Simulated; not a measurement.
# Cm, r2SCAN: a self-consistent calculation at fixed positions

Program: an electronic-structure code (development build), plane waves with its own PAW datasets. The system is an isolated atom, molecule or cluster in a periodic box.

## Input

Lengths are in Å, energies in eV and positions fractional. Keys for the starting density, mixing and convergence are left out.

```yaml
crystal:
  lattice:
    - [9.607464, 0.0, 0.0]
    - [0.0, 9.607464, 0.0]
    - [0.0, 0.0, 9.607464]
  atoms:
    - { symbol: Cm, position: [0.5, 0.5, 0.5], spin: 6.0 }
kpoints:
  mp_grid: { grid: [1, 1, 1], shift: [0.0, 0.0, 0.0] }
magnetization:
  spin_polarized: true
scf:
  occupations: { method: fermi_dirac, width: 0.0104 }
hamiltonian:
  pseudopotentials: { kind: paw }
  xc: r2scan
basis:
  ecutwfc: 500
```

## Result

- Free energy: -16195.6703 eV per cell, -16195.6703 eV per atom (its zero depends on the PAW datasets)
- Energy extrapolated to zero smearing: -16195.6703 eV per cell
- Valence electrons: 18
- k-points at the start of the run: 1 (the crystal's symmetry wasn't imposed)
- Spin: collinear
- Total spin moment of the cell: about 6.0 μB

Electrons near each atom are the smooth valence density's integral over a sphere (radii in Å: Cm 1.40). The spheres may overlap, only waves up to 11 Å⁻¹ are summed, and the values aren't ionic charges. The spin moments are the program's own, from other spheres that don't overlap.

| Atom | Electrons | Spin moment, μB |
|---|---|---|
| Cm 1 | 15.44 | 6.01 |

Long-wave Fourier components of the smooth valence density, as its integral over the cell times exp(-iG·r), in electrons:

| h k l | d, Å | Re | Im |
|---|---|---|---|
| 0 0 1 | 9.607 | -16.6 | 0.00 |
| 0 1 0 | 9.607 | -16.6 | 0.00 |
| 1 0 0 | 9.607 | -16.6 | 0.00 |
| 0 1 1 | 6.793 | 15.4 | 0.00 |
| 0 1 -1 | 6.793 | 15.4 | 0.00 |
| 1 0 1 | 6.793 | 15.4 | 0.00 |
| 1 0 -1 | 6.793 | 15.4 | 0.00 |
| 1 1 0 | 6.793 | 15.4 | 0.00 |
| 1 -1 0 | 6.793 | 15.4 | 0.00 |
| 1 1 1 | 5.547 | -14.4 | 0.00 |
| 1 1 -1 | 5.547 | -14.4 | 0.00 |
| 1 -1 1 | 5.547 | -14.4 | 0.00 |
| 1 -1 -1 | 5.547 | -14.4 | 0.00 |
| 0 0 2 | 4.804 | 13.6 | 0.00 |

This state isn't known to be the ground state.
